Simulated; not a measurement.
# Fe2Si2Nb, a composed functional: a self-consistent calculation at fixed positions

Program: an electronic-structure code (development build), plane waves with its own PAW datasets. The cell is a known structure type with other elements put in, then strained and with its atoms displaced. It was generated, and needn't be a real material.

## Input

Lengths are in Å, energies in eV and positions fractional. Keys for the starting density, mixing and convergence are left out.

```yaml
crystal:
  lattice:
    - [0.004146, 3.802101, 0.007555]
    - [3.811893, 0.004146, 0.018828]
    - [1.885466, 1.894074, -4.588695]
  atoms:
    - { symbol: Fe, position: [0.749865, 0.257636, 0.491669] }
    - { symbol: Fe, position: [0.254852, 0.757123, 0.504442] }
    - { symbol: Si, position: [0.378609, 0.37555, 0.256371] }
    - { symbol: Si, position: [0.626879, 0.614698, 0.744797] }
    - { symbol: Nb, position: [0.997062, 0.001379, 0.993903] }
kpoints:
  mp_grid: { grid: [5, 5, 4], shift: [0.5, 0.0, 0.0] }
magnetization:
  spin_polarized: false
scf:
  occupations: { method: fermi_dirac }
  lower_state_search: "off"
hamiltonian:
  pseudopotentials: { kind: paw }
  xc: { exchange: rpw86, correlation: vwn5 }
basis:
  ecutwfc: 420
```

## Result

- Free energy: -15030.4596 eV per cell, -3006.0919 eV per atom (its zero depends on the PAW datasets)
- Energy extrapolated to zero smearing: -15030.3856 eV per cell
- Valence electrons: 53
- k-points at the start of the run: 51
- Spin: not polarised

Electrons near each atom are the smooth valence density's integral over a sphere (radii in Å: Fe 1.40, Si 1.40, Nb 1.40). The spheres may overlap, only waves up to 11 Å⁻¹ are summed, and the values aren't ionic charges.

| Atom | Electrons |
|---|---|
| Fe 1 | 16.52 |
| Fe 2 | 16.51 |
| Si 3 | 4.31 |
| Si 4 | 4.28 |
| Nb 5 | 11.12 |

Long-wave Fourier components of the smooth valence density, as its integral over the cell times exp(-iG·r), in electrons:

| h k l | d, Å | Re | Im |
|---|---|---|---|
| 0 0 1 | 4.602 | -18.2 | 0.03 |
| 0 1 0 | 3.534 | 5.46 | -0.14 |
| 1 0 0 | 3.519 | 5.16 | 0.20 |
| 0 1 1 | 3.510 | 4.77 | 0.21 |
| 1 0 1 | 3.509 | 7.07 | 0.50 |
| 1 1 1 | 2.695 | -14.0 | 1.38 |
| 1 -1 0 | 2.689 | -14.0 | -0.61 |
| 0 1 -1 | 2.401 | 6.63 | -0.26 |
| 1 0 -1 | 2.392 | 5.27 | -0.10 |
| 1 0 2 | 2.383 | 3.82 | 0.44 |
| 0 1 2 | 2.378 | 7.29 | 0.33 |
| 1 1 0 | 2.335 | 24.2 | -1.14 |
| 1 -1 1 | 2.326 | 24.0 | 1.17 |
| 1 -1 -1 | 2.317 | 23.9 | 0.34 |

This state isn't known to be the ground state.
